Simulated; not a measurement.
# Ce2MnN3, r2SCAN: a self-consistent calculation at fixed positions

Program: an electronic-structure code (development build), plane waves with its own PAW datasets. The cell is disordered. It was generated, and needn't be a real material.

## Input

Lengths are in Å, energies in eV and positions fractional. Keys for the starting density, mixing and convergence are left out.

```yaml
crystal:
  lattice:
    - [4.084105, 0.47134, -0.382529]
    - [0.205844, 4.808182, -0.049875]
    - [0.554316, -0.2593, 4.655426]
  atoms:
    - { symbol: Ce, position: [0.355137, 0.400809, 0.598013] }
    - { symbol: Ce, position: [0.522859, 0.853678, 0.181859] }
    - { symbol: Mn, position: [0.957887, 0.202504, 0.00472] }
    - { symbol: "N", position: [0.928064, 0.855719, 0.589318] }
    - { symbol: "N", position: [0.822027, 0.567913, 0.802832] }
    - { symbol: "N", position: [0.07488, 0.580868, 0.171517] }
kpoints:
  mp_grid: { grid: [5, 4, 4], shift: [0.0, 0.0, 0.5] }
magnetization:
  spin_polarized: false
scf:
  occupations: { method: fermi_dirac }
  lower_state_search: standard
hamiltonian:
  pseudopotentials: { kind: paw }
  xc: r2scan
basis:
  ecutwfc: 500
```

## Result

- Free energy: -18235.3431 eV per cell, -3039.2238 eV per atom (its zero depends on the PAW datasets)
- Energy extrapolated to zero smearing: -18235.2068 eV per cell
- Valence electrons: 54
- k-points at the start of the run: 40
- Spin: not polarised

Electrons near each atom are the smooth valence density's integral over a sphere (radii in Å: Ce 1.40, Mn 1.40, N 1.02). The spheres may overlap, only waves up to 11 Å⁻¹ are summed, and the values aren't ionic charges.

| Atom | Electrons |
|---|---|
| Ce 1 | 9.47 |
| Ce 2 | 9.54 |
| Mn 3 | 14.66 |
| N 4 | 4.52 |
| N 5 | 4.81 |
| N 6 | 4.73 |

Long-wave Fourier components of the smooth valence density, as its integral over the cell times exp(-iG·r), in electrons:

| h k l | d, Å | Re | Im |
|---|---|---|---|
| 0 1 0 | 4.743 | -2.90 | -3.29 |
| 0 0 1 | 4.685 | 9.46 | -0.50 |
| 1 0 0 | 4.076 | 9.82 | 2.31 |
| 0 1 -1 | 3.446 | -0.41 | -2.41 |
| 1 1 0 | 3.367 | -1.84 | -3.44 |
| 0 1 1 | 3.231 | 7.41 | -11.9 |
| 1 0 1 | 3.119 | 7.66 | 7.82 |
| 1 0 -1 | 3.033 | 12.0 | 2.46 |
| 1 -1 0 | 2.874 | 1.94 | 10.3 |
| 1 1 -1 | 2.763 | 4.03 | -16.8 |
| 1 1 1 | 2.706 | -0.35 | -12.3 |
| 1 -1 1 | 2.517 | -0.68 | 16.6 |
| 1 -1 -1 | 2.388 | -10.8 | 2.87 |
| 0 2 0 | 2.372 | -4.68 | -1.47 |

This state isn't known to be the ground state.
